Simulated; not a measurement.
# Mo4S8, revPBE: a self-consistent calculation at fixed positions

Program: an electronic-structure code (development build), plane waves with its own PAW datasets. The cell is a slab in vacuum. It was generated, and needn't be a real material.

## Input

Lengths are in Å, energies in eV and positions fractional. Keys for the starting density, mixing and convergence are left out.

```yaml
crystal:
  lattice:
    - [12.289153, 0.0, 0.0]
    - [-0.366129, -3.058607, 0.0]
    - [0.0, 0.0, 21.60214418]
  atoms:
    - { symbol: Mo, position: [0.754321, 0.280971, 0.39347946] }
    - { symbol: Mo, position: [0.79682, 0.822366, 0.51268648] }
    - { symbol: Mo, position: [0.259364, 0.54511, 0.41197249] }
    - { symbol: Mo, position: [0.305811, 0.077136, 0.5327475] }
    - { symbol: S, position: [0.395324, 0.115849, 0.43715867] }
    - { symbol: S, position: [0.439675, 0.645108, 0.55694523] }
    - { symbol: S, position: [0.898358, 0.357754, 0.45515902] }
    - { symbol: S, position: [0.945781, 0.881304, 0.57629297] }
    - { symbol: S, position: [0.161928, 0.986928, 0.46577598] }
    - { symbol: S, position: [0.207031, 0.534358, 0.58807363] }
    - { symbol: S, position: [0.670171, 0.246991, 0.48723128] }
    - { symbol: S, position: [0.706108, 0.792031, 0.60652054] }
kpoints:
  mp_grid: { grid: [2, 6, 1], shift: [0.0, 0.0, 0.0] }
magnetization:
  spin_polarized: false
scf:
  occupations: { method: methfessel_paxton, width: 0.0166 }
  lower_state_search: "off"
hamiltonian:
  pseudopotentials: { kind: paw }
  xc: revpbe
efield:
  axis: 3
  dipole_correction: true
basis:
  ecutwfc: 420
```

## Result

- Free energy: -27078.1914 eV per cell, -2256.5159 eV per atom (its zero depends on the PAW datasets)
- Energy extrapolated to zero smearing: -27078.1913 eV per cell
- Valence electrons: 104
- k-points at the start of the run: 8
- Spin: not polarised

Electrons near each atom are the smooth valence density's integral over a sphere (radii in Å: Mo 1.40, S 1.32). The spheres may overlap, only waves up to 11 Å⁻¹ are summed, and the values aren't ionic charges.

| Atom | Electrons |
|---|---|
| Mo 1 | 12.73 |
| Mo 2 | 13.39 |
| Mo 3 | 13.04 |
| Mo 4 | 13.31 |
| S 5 | 5.63 |
| S 6 | 5.45 |
| S 7 | 5.71 |
| S 8 | 5.12 |
| S 9 | 5.76 |
| S 10 | 5.46 |
| S 11 | 5.77 |
| S 12 | 5.10 |

Long-wave Fourier components of the smooth valence density, as its integral over the cell times exp(-iG·r), in electrons:

| h k l | d, Å | Re | Im |
|---|---|---|---|
| 0 0 1 | 21.602 | -93.1 | -5.88 |
| 1 0 0 | 12.202 | -0.78 | 0.09 |
| 0 0 2 | 10.801 | 65.0 | 8.72 |
| 1 0 1 | 10.624 | 1.85 | 0.85 |
| 1 0 -1 | 10.624 | -0.43 | 0.72 |
| 1 0 2 | 8.088 | -2.09 | -2.27 |
| 1 0 -2 | 8.088 | 1.03 | -2.57 |
| 0 0 3 | 7.201 | -31.0 | -7.12 |
| 1 0 3 | 6.201 | 1.37 | 1.84 |
| 1 0 -3 | 6.201 | -0.81 | 3.45 |
| 2 0 0 | 6.101 | -45.6 | 18.6 |
| 2 0 1 | 5.871 | 41.1 | -9.03 |
| 2 0 -1 | 5.871 | 38.6 | -26.5 |
| 0 0 4 | 5.401 | 3.12 | 1.75 |

This state isn't known to be the ground state.
